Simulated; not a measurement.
# Li2Pt2Se4S, PBE: a self-consistent calculation at fixed positions

Program: an electronic-structure code (development build), plane waves with its own PAW datasets. The cell is a crystal's, with a point defect. It was generated, and needn't be a real material.

## Input

Lengths are in Å, energies in eV and positions fractional. Keys for the starting density, mixing and convergence are left out.

```yaml
crystal:
  lattice:
    - [5.561366, 0.00327, -0.121707]
    - [-0.144627, 5.686425, -0.047718]
    - [-0.203444, -0.323003, 5.590144]
  atoms:
    - { symbol: Li, position: [0.286895, 0.723105, 0.070608] }
    - { symbol: Li, position: [0.723997, 0.28036, 0.953623] }
    - { symbol: Pt, position: [0.202515, 0.246781, 0.459896] }
    - { symbol: Pt, position: [0.807248, 0.758657, 0.526738] }
    - { symbol: Se, position: [0.245973, 0.727757, 0.493517] }
    - { symbol: Se, position: [0.756831, 0.265362, 0.493644] }
    - { symbol: Se, position: [0.249131, 0.268844, 0.026599] }
    - { symbol: Se, position: [0.734154, 0.732245, 0.965276] }
    - { symbol: S, position: [0.453192, 0.980461, 0.709878] }
kpoints:
  mp_grid: { grid: [3, 3, 3], shift: [0.0, 0.5, 0.5] }
magnetization:
  spin_polarized: false
scf:
  occupations: { method: gaussian, width: 0.0287 }
  lower_state_search: "off"
hamiltonian:
  pseudopotentials: { kind: paw }
  xc: pbe
basis:
  ecutwfc: 420
```

## Result

- Free energy: -48234.3674 eV per cell, -5359.3742 eV per atom (its zero depends on the PAW datasets)
- Energy extrapolated to zero smearing: -48234.3653 eV per cell
- Valence electrons: 112
- k-points at the start of the run: 14
- Spin: not polarised

Electrons near each atom are the smooth valence density's integral over a sphere (radii in Å: Li 1.40, Pt 1.40, Se 1.40, S 1.32). The spheres may overlap, only waves up to 11 Å⁻¹ are summed, and the values aren't ionic charges.

| Atom | Electrons |
|---|---|
| Li 1 | 2.77 |
| Li 2 | 2.72 |
| Pt 3 | 16.92 |
| Pt 4 | 16.87 |
| Se 5 | 15.29 |
| Se 6 | 14.93 |
| Se 7 | 15.01 |
| Se 8 | 14.98 |
| S 9 | 5.56 |

Long-wave Fourier components of the smooth valence density, as its integral over the cell times exp(-iG·r), in electrons:

| h k l | d, Å | Re | Im |
|---|---|---|---|
| 0 1 0 | 5.674 | -1.72 | 0.40 |
| 0 0 1 | 5.581 | -27.0 | 2.42 |
| 1 0 0 | 5.551 | 4.20 | -1.59 |
| 0 1 -1 | 4.119 | 6.88 | -4.16 |
| 1 0 -1 | 4.059 | 0.23 | 4.00 |
| 1 -1 0 | 4.026 | 18.3 | 1.30 |
| 1 1 0 | 3.913 | -23.6 | -1.35 |
| 0 1 1 | 3.853 | -11.5 | 2.97 |
| 1 0 1 | 3.823 | -20.6 | -3.34 |
| 1 1 -1 | 3.345 | -19.5 | 1.03 |
| 1 -1 1 | 3.271 | 23.4 | -0.82 |
| 1 -1 -1 | 3.259 | 18.0 | 3.05 |
| 1 1 1 | 3.079 | -18.7 | -5.35 |
| 0 2 0 | 2.837 | -62.0 | 0.61 |

This state isn't known to be the ground state.
